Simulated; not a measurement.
# CH4, r2SCAN: a self-consistent calculation at fixed positions

Program: an electronic-structure code (development build), plane waves with its own PAW datasets. The system is an isolated atom, molecule or cluster in a periodic box.

## Input

Lengths are in Å, energies in eV and positions fractional. Keys for the starting density, mixing and convergence are left out.

```yaml
crystal:
  lattice:
    - [9.441497, 0.0, 0.0]
    - [0.0, 9.557714, 0.0]
    - [0.0, 0.0, 9.474573]
  atoms:
    - { symbol: C, position: [0.487427017, 0.507453891, 0.524223067] }
    - { symbol: H, position: [0.439329732, 0.40891806, 0.55041092] }
    - { symbol: H, position: [0.586048499, 0.529398569, 0.587493634] }
    - { symbol: H, position: [0.529446835, 0.501915966, 0.412506366] }
    - { symbol: H, position: [0.413951501, 0.59108194, 0.53451087] }
kpoints:
  mp_grid: { grid: [1, 1, 1], shift: [0.0, 0.0, 0.0] }
magnetization:
  spin_polarized: false
scf:
  occupations: { method: fermi_dirac }
  lower_state_search: "off"
hamiltonian:
  pseudopotentials: { kind: paw }
  xc: r2scan
basis:
  ecutwfc: 500
```

## Result

- Free energy: -316.6015 eV per cell, -63.3203 eV per atom (its zero depends on the PAW datasets)
- Energy extrapolated to zero smearing: -316.6015 eV per cell
- Valence electrons: 8
- k-points at the start of the run: 1
- Spin: not polarised

Electrons near each atom are the smooth valence density's integral over a sphere (radii in Å: C 1.06, H 0.66). The spheres may overlap, only waves up to 11 Å⁻¹ are summed, and the values aren't ionic charges.

| Atom | Electrons |
|---|---|
| C 1 | 4.57 |
| H 2 | 0.89 |
| H 3 | 0.83 |
| H 4 | 0.83 |
| H 5 | 0.91 |

Long-wave Fourier components of the smooth valence density, as its integral over the cell times exp(-iG·r), in electrons:

| h k l | d, Å | Re | Im |
|---|---|---|---|
| 0 1 0 | 9.558 | -7.31 | 0.36 |
| 0 0 1 | 9.475 | -7.23 | 1.07 |
| 1 0 0 | 9.441 | -7.26 | -0.48 |
| 0 1 1 | 6.729 | 6.55 | -1.28 |
| 0 1 -1 | 6.729 | 6.67 | 0.62 |
| 1 1 0 | 6.717 | 6.66 | 0.06 |
| 1 -1 0 | 6.717 | 6.66 | 0.65 |
| 1 0 1 | 6.688 | 6.66 | -0.42 |
| 1 0 -1 | 6.688 | 6.49 | 1.43 |
| 1 1 1 | 5.480 | -6.05 | 0.66 |
| 1 1 -1 | 5.480 | -6.02 | -0.90 |
| 1 -1 1 | 5.480 | -6.11 | 0.20 |
| 1 -1 -1 | 5.480 | -5.91 | -1.51 |
| 0 2 0 | 4.779 | 5.61 | -0.62 |

This state isn't known to be the ground state.
